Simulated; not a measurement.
# Si2Ni2Cd, a composed functional: a self-consistent calculation at fixed positions

Program: an electronic-structure code (development build), plane waves with its own PAW datasets. The cell is a known structure type with other elements put in, then strained and with its atoms displaced. It was generated, and needn't be a real material.

## Input

Lengths are in Å, energies in eV and positions fractional. Keys for the starting density, mixing and convergence are left out.

```yaml
crystal:
  lattice:
    - [0.000369, 4.09915, 0.002472]
    - [4.099205, 0.000369, 0.001782]
    - [2.04769, 2.046852, -4.816758]
  atoms:
    - { symbol: Si, position: [0.426154, 0.487974, 0.174419] }
    - { symbol: Si, position: [0.609146, 0.61185, 0.746276] }
    - { symbol: Ni, position: [0.760088, 0.267265, 0.52051] }
    - { symbol: Ni, position: [0.284231, 0.806103, 0.472431] }
    - { symbol: Cd, position: [0.02852, 0.986094, 0.005198] }
kpoints:
  mp_grid: { grid: [5, 5, 4], shift: [0.5, 0.5, 0.0] }
magnetization:
  spin_polarized: false
scf:
  occupations: { method: gaussian, width: 0.0689 }
  lower_state_search: "off"
hamiltonian:
  pseudopotentials: { kind: paw }
  xc: { exchange: r2scan, correlation: pbesol }
basis:
  ecutwfc: 500
```

## Result

- Free energy: -21258.1124 eV per cell, -4251.6225 eV per atom (its zero depends on the PAW datasets)
- Energy extrapolated to zero smearing: -21258.1079 eV per cell
- Valence electrons: 64
- k-points at the start of the run: 51
- Spin: not polarised

Electrons near each atom are the smooth valence density's integral over a sphere (radii in Å: Si 1.40, Ni 1.38, Cd 1.40). The spheres may overlap, only waves up to 11 Å⁻¹ are summed, and the values aren't ionic charges.

| Atom | Electrons |
|---|---|
| Si 1 | 3.60 |
| Si 2 | 3.85 |
| Ni 3 | 17.59 |
| Ni 4 | 17.56 |
| Cd 5 | 18.64 |

Long-wave Fourier components of the smooth valence density, as its integral over the cell times exp(-iG·r), in electrons:

| h k l | d, Å | Re | Im |
|---|---|---|---|
| 0 0 1 | 4.819 | -13.8 | -0.95 |
| 1 0 0 | 3.774 | 9.74 | -2.07 |
| 0 1 0 | 3.773 | 15.6 | 1.56 |
| 0 1 1 | 3.771 | 14.1 | 0.79 |
| 1 0 1 | 3.771 | 10.1 | -3.32 |
| 1 1 1 | 2.899 | -10.3 | 7.23 |
| 1 -1 0 | 2.898 | -12.1 | -5.53 |
| 1 0 -1 | 2.530 | 17.5 | -2.71 |
| 0 1 -1 | 2.530 | 5.29 | 3.10 |
| 0 1 2 | 2.527 | 8.00 | 1.23 |
| 1 0 2 | 2.527 | 17.4 | -3.21 |
| 1 1 0 | 2.486 | 34.6 | -10.1 |
| 1 -1 -1 | 2.484 | 35.8 | -1.05 |
| 1 -1 1 | 2.483 | 35.5 | -0.52 |

This state isn't known to be the ground state.
